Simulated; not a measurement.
# Ag6Pd2, LDA with spin-orbit coupling: a self-consistent calculation at fixed positions

Program: an electronic-structure code (development build), plane waves with its own PAW datasets. The cell is a known structure type with other elements put in, then strained and with its atoms displaced. It was generated, and needn't be a real material.

## Input

Lengths are in Å, energies in eV and positions fractional. Keys for the starting density, mixing and convergence are left out.

```yaml
crystal:
  lattice:
    - [5.052833, -0.082879, -0.085275]
    - [-0.082879, 5.162825, -0.063347]
    - [-0.085275, -0.063347, 5.24217]
  atoms:
    - { symbol: Ag, position: [0.23028, 0.024539, 0.503646] }
    - { symbol: Ag, position: [0.493754, 0.760214, 0.011391] }
    - { symbol: Ag, position: [0.742282, 0.003804, 0.498085] }
    - { symbol: Ag, position: [0.483797, 0.262129, 0.993721] }
    - { symbol: Ag, position: [0.986196, 0.476361, 0.768279] }
    - { symbol: Ag, position: [0.96924, 0.494382, 0.224292] }
    - { symbol: Pd, position: [0.973158, 0.001859, 0.012265], spin: 1, spin_axis: [-0.01626, -0.01208, 0.99979] }
    - { symbol: Pd, position: [0.496199, 0.496168, 0.495955], spin: 1, spin_axis: [-0.01626, -0.01208, 0.99979] }
kpoints:
  mp_grid: { grid: [4, 4, 4], shift: [0.5, 0.0, 0.0] }
magnetization:
  noncollinear: true
  spin_orbit: true
scf:
  occupations: { method: gaussian, width: 0.0111 }
hamiltonian:
  pseudopotentials: { kind: paw_fr }
  xc: lda
basis:
  ecutwfc: 420
```

## Result

- Free energy: -58454.3551 eV per cell, -7306.7944 eV per atom (its zero depends on the PAW datasets)
- Energy extrapolated to zero smearing: -58454.3551 eV per cell
- Valence electrons: 150
- k-points at the start of the run: 64
- Spin: spinor wavefunctions, with every site's spin moment under 0.01 μB

Electrons near each atom are the smooth valence density's integral over a sphere (radii in Å: Ag 1.40, Pd 1.40). The spheres may overlap, only waves up to 11 Å⁻¹ are summed, and the values aren't ionic charges.

| Atom | Electrons |
|---|---|
| Ag 1 | 18.15 |
| Ag 2 | 18.13 |
| Ag 3 | 18.17 |
| Ag 4 | 18.15 |
| Ag 5 | 18.17 |
| Ag 6 | 18.18 |
| Pd 7 | 17.25 |
| Pd 8 | 17.19 |

Long-wave Fourier components of the smooth valence density, as its integral over the cell times exp(-iG·r), in electrons:

| h k l | d, Å | Re | Im |
|---|---|---|---|
| 0 0 1 | 5.239 | 4.43 | -1.83 |
| 0 1 0 | 5.160 | -0.20 | -6.43 |
| 1 0 0 | 5.049 | 0.74 | 4.55 |
| 0 1 -1 | 3.723 | -9.11 | 2.98 |
| 1 0 -1 | 3.698 | -1.31 | 0.90 |
| 1 -1 0 | 3.670 | 2.06 | 1.69 |
| 0 1 1 | 3.631 | -2.65 | 1.77 |
| 1 0 1 | 3.575 | 2.93 | 1.15 |
| 1 1 0 | 3.550 | -2.78 | -3.78 |
| 1 -1 -1 | 3.015 | -4.56 | 2.66 |
| 1 1 -1 | 2.997 | -2.80 | 1.71 |
| 1 -1 1 | 2.996 | -6.05 | 0.41 |
| 1 1 1 | 2.885 | -4.08 | -0.75 |
| 0 0 2 | 2.619 | 43.7 | -3.04 |

This state isn't known to be the ground state.
